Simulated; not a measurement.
# Ta2O7SrLi2, PBE: a self-consistent calculation at fixed positions

Program: an electronic-structure code (development build), plane waves with its own PAW datasets. The cell is strained, with displaced atoms. It was generated, and needn't be a real material.

## Input

Lengths are in Å, energies in eV and positions fractional. Keys for the starting density, mixing and convergence are left out.

```yaml
crystal:
  lattice:
    - [-0.003535, 3.939124, 0.001025]
    - [3.944262, -0.003535, -0.002123]
    - [1.975256, 1.965433, -9.099619]
  atoms:
    - { symbol: Ta, position: [0.385234, 0.41789, 0.229917] }
    - { symbol: Ta, position: [0.617173, 0.621894, 0.767723] }
    - { symbol: O, position: [0.316595, 0.251757, 0.438302] }
    - { symbol: O, position: [0.695486, 0.725691, 0.558435] }
    - { symbol: O, position: [0.602412, 0.053889, 0.80994] }
    - { symbol: O, position: [0.112214, 0.611033, 0.789046] }
    - { symbol: O, position: [0.402323, 0.897418, 0.196392] }
    - { symbol: O, position: [0.915539, 0.392844, 0.199652] }
    - { symbol: Sr, position: [0.015894, 0.985581, 0.995233] }
    - { symbol: O, position: [0.503417, 0.519073, 0.017232] }
    - { symbol: Li, position: [0.753375, 0.261003, 0.494008] }
    - { symbol: Li, position: [0.259797, 0.73488, 0.495303] }
kpoints:
  mp_grid: { grid: [5, 5, 2], shift: [0.5, 0.5, 0.5] }
magnetization:
  spin_polarized: false
scf:
  occupations: { method: fermi_dirac }
  lower_state_search: "off"
hamiltonian:
  pseudopotentials: { kind: paw }
  xc: pbe
basis:
  ecutwfc: 420
```

## Result

- Free energy: -27805.2400 eV per cell, -2317.1033 eV per atom (its zero depends on the PAW datasets)
- Energy extrapolated to zero smearing: -27805.2400 eV per cell
- Valence electrons: 84
- k-points at the start of the run: 25
- Spin: not polarised

Electrons near each atom are the smooth valence density's integral over a sphere (radii in Å: Ta 1.40, O 0.95, Sr 1.40, Li 1.40). The spheres may overlap, only waves up to 11 Å⁻¹ are summed, and the values aren't ionic charges.

| Atom | Electrons |
|---|---|
| Ta 1 | 12.20 |
| Ta 2 | 11.98 |
| O 3 | 5.76 |
| O 4 | 5.74 |
| O 5 | 5.83 |
| O 6 | 5.81 |
| O 7 | 5.83 |
| O 8 | 5.80 |
| Sr 9 | 8.09 |
| O 10 | 5.79 |
| Li 11 | 3.35 |
| Li 12 | 3.35 |

Long-wave Fourier components of the smooth valence density, as its integral over the cell times exp(-iG·r), in electrons:

| h k l | d, Å | Re | Im |
|---|---|---|---|
| 0 0 1 | 9.099 | 8.48 | -0.70 |
| 0 0 2 | 4.550 | -10.3 | -0.91 |
| 0 1 1 | 3.856 | -13.7 | 3.88 |
| 0 1 0 | 3.854 | -12.2 | 4.20 |
| 1 0 0 | 3.850 | -15.2 | -0.92 |
| 1 0 1 | 3.849 | -11.6 | 0.17 |
| 0 1 2 | 3.308 | 14.9 | 1.67 |
| 0 1 -1 | 3.305 | 14.5 | -0.68 |
| 1 0 -1 | 3.304 | 14.6 | -1.11 |
| 1 0 2 | 3.303 | 10.4 | 0.86 |
| 0 0 3 | 3.033 | -17.9 | -1.87 |
| 1 -1 0 | 2.790 | 7.87 | 2.43 |
| 1 1 1 | 2.785 | 8.04 | -2.61 |
| 0 1 3 | 2.676 | 2.48 | 0.83 |

This state isn't known to be the ground state.
